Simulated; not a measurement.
# Ca4Sb2, a composed functional: a self-consistent calculation at fixed positions

Program: an electronic-structure code (development build), plane waves with its own PAW datasets. The cell is a known structure type with other elements put in, at an estimated volume. It was generated, and needn't be a real material.

## Input

Lengths are in Å, energies in eV and positions fractional. Keys for the starting density, mixing and convergence are left out.

```yaml
crystal:
  lattice:
    - [0.0, 4.638821, 0.0]
    - [4.638821, 0.0, 0.0]
    - [2.319411, 2.319411, -8.127765]
  atoms:
    - { symbol: Ca, position: [0.5, 0.0, 0.0] }
    - { symbol: Ca, position: [0.0, 0.5, 0.0] }
    - { symbol: Ca, position: [0.334, 0.334, 0.332] }
    - { symbol: Ca, position: [0.666, 0.666, 0.668] }
    - { symbol: Sb, position: [0.14, 0.14, 0.72] }
    - { symbol: Sb, position: [0.86, 0.86, 0.28] }
kpoints:
  mp_grid: { grid: [4, 4, 3], shift: [0.5, 0.5, 0.5] }
magnetization:
  spin_polarized: false
scf:
  occupations: { method: fermi_dirac }
  lower_state_search: "off"
hamiltonian:
  pseudopotentials: { kind: paw }
  xc:
    exchange: { pbe: { weight: 1.0, kappa: 0.682, mu: 0.1146 } }
    correlation: { pbe: { weight: 1.0, beta: 0.0751 } }
basis:
  ecutwfc: 420
```

## Result

- Free energy: -19922.0937 eV per cell, -3320.3489 eV per atom (its zero depends on the PAW datasets)
- Energy extrapolated to zero smearing: -19922.0669 eV per cell
- Valence electrons: 70
- k-points at the start of the run: 16
- Spin: not polarised

Electrons near each atom are the smooth valence density's integral over a sphere (radii in Å: Ca 1.40, Sb 1.40). The spheres may overlap, only waves up to 11 Å⁻¹ are summed, and the values aren't ionic charges.

| Atom | Electrons |
|---|---|
| Ca 1 | 8.52 |
| Ca 2 | 8.52 |
| Ca 3 | 8.41 |
| Ca 4 | 8.41 |
| Sb 5 | 13.22 |
| Sb 6 | 13.22 |

Long-wave Fourier components of the smooth valence density, as its integral over the cell times exp(-iG·r), in electrons:

| h k l | d, Å | Re | Im |
|---|---|---|---|
| 0 0 1 | 8.128 | 4.00 | 0.00 |
| 0 1 0 | 4.461 | 7.36 | 0.00 |
| 0 1 1 | 4.461 | 7.36 | 0.00 |
| 1 0 0 | 4.461 | 7.36 | 0.00 |
| 1 0 1 | 4.461 | 7.36 | 0.00 |
| 0 0 2 | 4.064 | -13.7 | 0.00 |
| 0 1 2 | 3.524 | -5.22 | 0.00 |
| 0 1 -1 | 3.524 | -5.22 | 0.00 |
| 1 0 2 | 3.524 | -5.22 | 0.00 |
| 1 0 -1 | 3.524 | -5.22 | 0.00 |
| 1 1 1 | 3.280 | 19.2 | 0.00 |
| 1 -1 0 | 3.280 | 19.2 | 0.00 |
| 1 1 0 | 3.042 | -20.1 | 0.00 |
| 1 1 2 | 3.042 | -20.1 | 0.00 |

This state isn't known to be the ground state.
